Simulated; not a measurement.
# Os4Te8, PBE: a self-consistent calculation at fixed positions

Program: an electronic-structure code (development build), plane waves with its own PAW datasets. The cell is strained, with displaced atoms. It was generated, and needn't be a real material.

## Input

Lengths are in Å, energies in eV and positions fractional. Keys for the starting density, mixing and convergence are left out.

```yaml
crystal:
  lattice:
    - [6.251525, -0.054896, 0.15363]
    - [-0.054896, 6.181419, 0.081935]
    - [0.15363, 0.081935, 6.157738]
  atoms:
    - { symbol: Os, position: [0.970308, 0.98777, 0.994344] }
    - { symbol: Os, position: [0.49445, 0.038869, 0.503255] }
    - { symbol: Os, position: [0.473668, 0.461741, 0.003246] }
    - { symbol: Os, position: [0.988416, 0.517024, 0.531411] }
    - { symbol: Te, position: [0.377467, 0.400306, 0.379676] }
    - { symbol: Te, position: [0.134592, 0.603152, 0.896626] }
    - { symbol: Te, position: [0.842462, 0.140718, 0.617004] }
    - { symbol: Te, position: [0.567815, 0.903223, 0.152413] }
    - { symbol: Te, position: [0.635161, 0.658056, 0.634644] }
    - { symbol: Te, position: [0.908924, 0.400071, 0.12218] }
    - { symbol: Te, position: [0.105016, 0.881434, 0.365575] }
    - { symbol: Te, position: [0.385053, 0.116919, 0.884453] }
kpoints:
  mp_grid: { grid: [3, 3, 3], shift: [0.0, 0.0, 0.0] }
magnetization:
  spin_polarized: false
scf:
  occupations: { method: fermi_dirac }
  lower_state_search: "off"
hamiltonian:
  pseudopotentials: { kind: paw }
  xc: pbe
basis:
  ecutwfc: 420
```

## Result

- Free energy: -101369.3420 eV per cell, -8447.4452 eV per atom (its zero depends on the PAW datasets)
- Energy extrapolated to zero smearing: -101369.3276 eV per cell
- Valence electrons: 192
- k-points at the start of the run: 14
- Spin: not polarised

Electrons near each atom are the smooth valence density's integral over a sphere (radii in Å: Os 1.40, Te 1.40). The spheres may overlap, only waves up to 11 Å⁻¹ are summed, and the values aren't ionic charges.

| Atom | Electrons |
|---|---|
| Os 1 | 15.03 |
| Os 2 | 15.59 |
| Os 3 | 15.46 |
| Os 4 | 15.35 |
| Te 5 | 14.54 |
| Te 6 | 14.78 |
| Te 7 | 14.53 |
| Te 8 | 14.59 |
| Te 9 | 14.41 |
| Te 10 | 14.53 |
| Te 11 | 14.40 |
| Te 12 | 14.74 |

Long-wave Fourier components of the smooth valence density, as its integral over the cell times exp(-iG·r), in electrons:

| h k l | d, Å | Re | Im |
|---|---|---|---|
| 1 0 0 | 6.245 | -2.76 | -1.59 |
| 0 1 0 | 6.179 | -0.37 | -3.17 |
| 0 0 1 | 6.150 | 0.83 | -0.31 |
| 1 0 1 | 4.495 | -4.68 | -7.42 |
| 1 -1 0 | 4.434 | -8.54 | -0.68 |
| 0 1 1 | 4.420 | -0.66 | -4.17 |
| 1 1 0 | 4.352 | -7.45 | 12.3 |
| 0 1 -1 | 4.301 | -3.30 | 0.65 |
| 1 0 -1 | 4.277 | 6.79 | -9.03 |
| 1 1 1 | 3.646 | 9.07 | -0.25 |
| 1 -1 1 | 3.624 | 7.71 | 1.83 |
| 1 -1 -1 | 3.570 | 9.05 | 2.15 |
| 1 1 -1 | 3.466 | 9.07 | 5.06 |
| 2 0 0 | 3.123 | 45.0 | 9.78 |

This state isn't known to be the ground state.
